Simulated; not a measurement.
# SmS2Cs, PBE: a self-consistent calculation at fixed positions

Program: an electronic-structure code (development build), plane waves with its own PAW datasets. The cell is a known structure type with other elements put in, then strained and with its atoms displaced. It was generated, and needn't be a real material.

## Input

Lengths are in Å, energies in eV and positions fractional. Keys for the starting density, mixing and convergence are left out.

```yaml
crystal:
  lattice:
    - [1.953856, 3.488478, 0.066251]
    - [-2.091882, 3.568168, -0.078147]
    - [0.311826, -2.364859, 7.456204]
  atoms:
    - { symbol: Sm, position: [0.538104, 0.542111, 0.525593] }
    - { symbol: S, position: [0.257134, 0.261657, 0.681053] }
    - { symbol: S, position: [0.766044, 0.752133, 0.311831] }
    - { symbol: Cs, position: [0.976633, 0.96366, 0.989942] }
kpoints:
  mp_grid: { grid: [5, 5, 3], shift: [0.0, 0.0, 0.0] }
magnetization:
  spin_polarized: false
scf:
  occupations: { method: fermi_dirac }
  lower_state_search: "off"
hamiltonian:
  pseudopotentials: { kind: paw }
  xc: pbe
basis:
  ecutwfc: 420
```

## Result

- Free energy: -15721.1134 eV per cell, -3930.2783 eV per atom (its zero depends on the PAW datasets)
- Energy extrapolated to zero smearing: -15720.7320 eV per cell
- Valence electrons: 37
- k-points at the start of the run: 38
- Spin: not polarised

Electrons near each atom are the smooth valence density's integral over a sphere (radii in Å: Sm 1.40, S 1.32, Cs 1.40). The spheres may overlap, only waves up to 11 Å⁻¹ are summed, and the values aren't ionic charges.

| Atom | Electrons |
|---|---|
| Sm 1 | 13.83 |
| S 2 | 5.54 |
| S 3 | 5.36 |
| Cs 4 | 6.75 |

Long-wave Fourier components of the smooth valence density, as its integral over the cell times exp(-iG·r), in electrons:

| h k l | d, Å | Re | Im |
|---|---|---|---|
| 0 0 1 | 7.438 | -11.0 | 2.57 |
| 0 0 2 | 3.719 | 9.06 | -2.99 |
| 0 1 0 | 3.484 | -5.90 | 3.45 |
| 1 1 -1 | 3.484 | -2.80 | 4.17 |
| 0 1 -1 | 3.459 | 7.50 | 0.00 |
| 1 0 0 | 3.436 | -5.46 | 2.84 |
| 1 1 0 | 3.361 | 5.41 | -2.54 |
| 1 0 -1 | 3.237 | 7.09 | 0.09 |
| 1 0 1 | 3.013 | 15.9 | -3.00 |
| 1 1 -2 | 2.982 | 14.9 | -1.42 |
| 0 1 1 | 2.920 | 15.2 | -2.77 |
| 0 1 -2 | 2.875 | -1.85 | -0.50 |
| 1 1 1 | 2.765 | -2.21 | 5.83 |
| 1 0 -2 | 2.651 | -2.41 | -0.91 |

This state isn't known to be the ground state.
